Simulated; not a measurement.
# BaSi2Zn2, r2SCAN with spin-orbit coupling: a self-consistent calculation at fixed positions

Program: an electronic-structure code (development build), plane waves with its own PAW datasets. The cell is a known structure type with other elements put in, then strained and with its atoms displaced. It was generated, and needn't be a real material.

## Input

Lengths are in Å, energies in eV and positions fractional. Keys for the starting density, mixing and convergence are left out.

```yaml
crystal:
  lattice:
    - [0.099525, 4.224552, -0.043309]
    - [3.988296, 0.099525, 0.006757]
    - [2.032791, 2.233312, -6.338033]
  atoms:
    - { symbol: Ba, position: [0.033937, 0.026896, 0.988404] }
    - { symbol: Si, position: [0.331775, 0.370433, 0.329902] }
    - { symbol: Si, position: [0.616307, 0.669433, 0.708327] }
    - { symbol: Zn, position: [0.769229, 0.202821, 0.519707] }
    - { symbol: Zn, position: [0.261979, 0.656708, 0.560333] }
kpoints:
  mp_grid: { grid: [5, 5, 3], shift: [0.5, 0.5, 0.0] }
magnetization:
  noncollinear: true
  spin_orbit: true
scf:
  occupations: { method: cold, width: 0.1518 }
hamiltonian:
  pseudopotentials: { kind: paw_fr }
  xc: r2scan
basis:
  ecutwfc: 500
```

## Result

- Free energy: -13874.9902 eV per cell, -2774.9980 eV per atom (its zero depends on the PAW datasets)
- Energy extrapolated to zero smearing: -13874.9924 eV per cell
- Valence electrons: 42
- k-points at the start of the run: 38
- Spin: spinor wavefunctions, with every site's spin moment under 0.01 μB

Electrons near each atom are the smooth valence density's integral over a sphere (radii in Å: Ba 1.40, Si 1.40, Zn 1.40). The spheres may overlap, only waves up to 11 Å⁻¹ are summed, and the values aren't ionic charges.

| Atom | Electrons |
|---|---|
| Ba 1 | 7.40 |
| Si 2 | 3.40 |
| Si 3 | 3.77 |
| Zn 4 | 11.73 |
| Zn 5 | 11.82 |

Long-wave Fourier components of the smooth valence density, as the integral over the cell of the density times exp(-iG·r), in electrons:

| h k l | d, Å | Re | Im |
|---|---|---|---|
| 0 0 1 | 6.319 | -15.7 | 6.22 |
| 1 0 1 | 4.029 | 5.07 | -1.55 |
| 1 0 0 | 3.977 | 2.93 | -1.53 |
| 0 1 0 | 3.805 | 0.09 | -1.71 |
| 0 1 1 | 3.796 | 3.17 | 0.08 |
| 0 0 2 | 3.159 | 16.5 | -7.09 |
| 1 0 2 | 3.014 | 2.38 | 1.86 |
| 1 1 1 | 2.970 | -11.4 | -2.73 |
| 1 0 -1 | 2.950 | 2.49 | -0.72 |
| 0 1 -1 | 2.901 | 8.39 | 2.06 |
| 0 1 2 | 2.889 | 6.70 | -0.92 |
| 1 -1 0 | 2.829 | -9.13 | 8.85 |
| 1 1 2 | 2.701 | 17.6 | -2.97 |
| 1 1 0 | 2.675 | 16.8 | 4.24 |

This state isn't known to be the ground state.
